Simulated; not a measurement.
# CuPt3, r2SCAN with spin-orbit coupling: a self-consistent calculation at fixed positions

Program: an electronic-structure code (development build), plane waves with its own PAW datasets. The cell is a known structure type with other elements put in, then strained and with its atoms displaced. It was generated, and needn't be a real material.

## Input

Lengths are in Å, energies in eV and positions fractional. Keys for the starting density, mixing and convergence are left out.

```yaml
crystal:
  lattice:
    - [3.872556, -0.044251, -0.107316]
    - [-0.044251, 3.798579, -0.041508]
    - [-0.107316, -0.041508, 3.838572]
  atoms:
    - { symbol: Cu, position: [0.025267, 0.018291, 0.010738], spin: 1, spin_axis: [-0.02794, -0.01081, 0.99955] }
    - { symbol: Pt, position: [0.027661, 0.480598, 0.52807] }
    - { symbol: Pt, position: [0.498859, 0.995481, 0.496867] }
    - { symbol: Pt, position: [0.483769, 0.477977, 0.003553] }
kpoints:
  mp_grid: { grid: [5, 5, 5], shift: [0.5, 0.0, 0.0] }
magnetization:
  noncollinear: true
  spin_orbit: true
scf:
  occupations: { method: fermi_dirac, width: 0.0516 }
hamiltonian:
  pseudopotentials: { kind: paw_fr }
  xc: r2scan
basis:
  ecutwfc: 500
```

## Result

- Free energy: -44165.2577 eV per cell, -11041.3144 eV per atom (its zero depends on the PAW datasets)
- Energy extrapolated to zero smearing: -44165.2419 eV per cell
- Valence electrons: 73
- k-points at the start of the run: 125
- Spin: spinor wavefunctions, with every site's spin moment under 0.01 μB

Electrons near each atom are the smooth valence density's integral over a sphere (radii in Å: Cu 1.40, Pt 1.40). The spheres may overlap, only waves up to 11 Å⁻¹ are summed, and the values aren't ionic charges.

| Atom | Electrons |
|---|---|
| Cu 1 | 18.87 |
| Pt 2 | 17.24 |
| Pt 3 | 17.20 |
| Pt 4 | 17.24 |

Long-wave Fourier components of the smooth valence density, as the integral over the cell of the density times exp(-iG·r), in electrons:

| h k l | d, Å | Re | Im |
|---|---|---|---|
| 1 0 0 | 3.867 | 2.60 | -6.24 |
| 0 0 1 | 3.833 | 3.12 | 0.66 |
| 0 1 0 | 3.797 | 3.10 | -4.84 |
| 1 0 -1 | 2.802 | 3.99 | -2.70 |
| 1 -1 0 | 2.743 | 4.46 | 2.14 |
| 0 1 -1 | 2.729 | 3.73 | 0.57 |
| 1 1 0 | 2.678 | 3.34 | -1.27 |
| 0 1 1 | 2.668 | 3.97 | -4.62 |
| 1 0 1 | 2.649 | 4.41 | -0.31 |
| 1 -1 -1 | 2.256 | 35.5 | -1.04 |
| 1 1 -1 | 2.254 | 35.0 | 0.53 |
| 1 -1 1 | 2.206 | 33.8 | -5.21 |
| 1 1 1 | 2.141 | 32.3 | -3.69 |
| 2 0 0 | 1.934 | 28.0 | -4.23 |

This state isn't known to be the ground state.
